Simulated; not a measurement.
# GeAg2LiBe2S2, LDA: a self-consistent calculation at fixed positions

Program: an electronic-structure code (development build), plane waves with its own PAW datasets. The cell is a stack of two films. It was generated, and needn't be a real material.

## Input

Lengths are in Å, energies in eV and positions fractional. Keys for the starting density, mixing and convergence are left out.

```yaml
crystal:
  lattice:
    - [4.016319, 0.021411, -0.003315]
    - [1.989617, -3.443398, -0.000135]
    - [-0.0081, -0.004294, 9.892227]
  atoms:
    - { symbol: Ge, position: [0.568887, 0.169382, 0.183158] }
    - { symbol: Ag, position: [0.87167, 0.516291, 0.304466] }
    - { symbol: Ag, position: [0.262124, 0.830035, 0.065457] }
    - { symbol: Li, position: [0.234141, 0.826854, 0.427509] }
    - { symbol: Be, position: [0.695788, 0.747599, 0.610522] }
    - { symbol: Be, position: [0.044356, 0.107875, 0.836777] }
    - { symbol: S, position: [0.997396, 0.124767, 0.663396] }
    - { symbol: S, position: [0.356389, 0.437105, 0.896706] }
kpoints:
  mp_grid: { grid: [5, 5, 2], shift: [0.0, 0.0, 0.5] }
magnetization:
  spin_polarized: false
scf:
  occupations: { method: methfessel_paxton, width: 0.0116 }
  lower_state_search: "off"
hamiltonian:
  pseudopotentials: { kind: paw }
  xc: lda
basis:
  ecutwfc: 420
```

## Result

- Free energy: -21248.4678 eV per cell, -2656.0585 eV per atom (its zero depends on the PAW datasets)
- Energy extrapolated to zero smearing: -21248.4678 eV per cell
- Valence electrons: 71
- k-points at the start of the run: 25
- Spin: not polarised

Electrons near each atom are the smooth valence density's integral over a sphere (radii in Å: Ge 1.40, Ag 1.40, Li 1.40, Be 1.31, S 1.32). The spheres may overlap, only waves up to 11 Å⁻¹ are summed, and the values aren't ionic charges.

| Atom | Electrons |
|---|---|
| Ge 1 | 13.01 |
| Ag 2 | 18.21 |
| Ag 3 | 18.42 |
| Li 4 | 2.77 |
| Be 5 | 1.47 |
| Be 6 | 2.51 |
| S 7 | 5.54 |
| S 8 | 5.45 |

Long-wave Fourier components of the smooth valence density, as its integral over the cell times exp(-iG·r), in electrons:

| h k l | d, Å | Re | Im |
|---|---|---|---|
| 0 0 1 | 9.892 | 14.7 | -27.2 |
| 0 0 2 | 4.946 | -9.25 | -8.21 |
| 1 0 0 | 3.488 | 1.05 | -3.43 |
| 1 1 0 | 3.456 | 5.05 | -6.87 |
| 0 1 0 | 3.454 | -1.30 | 2.86 |
| 0 0 3 | 3.297 | 7.28 | -1.12 |
| 1 0 -1 | 3.292 | -18.6 | -16.4 |
| 1 0 1 | 3.288 | -2.45 | -12.6 |
| 1 1 -1 | 3.264 | 13.5 | -3.15 |
| 0 1 1 | 3.262 | 9.75 | 10.3 |
| 1 1 1 | 3.262 | 10.3 | 11.6 |
| 0 1 -1 | 3.260 | 7.34 | -1.01 |
| 1 0 -2 | 2.853 | 4.61 | -28.3 |
| 1 0 2 | 2.848 | -10.9 | -9.60 |

This state isn't known to be the ground state.
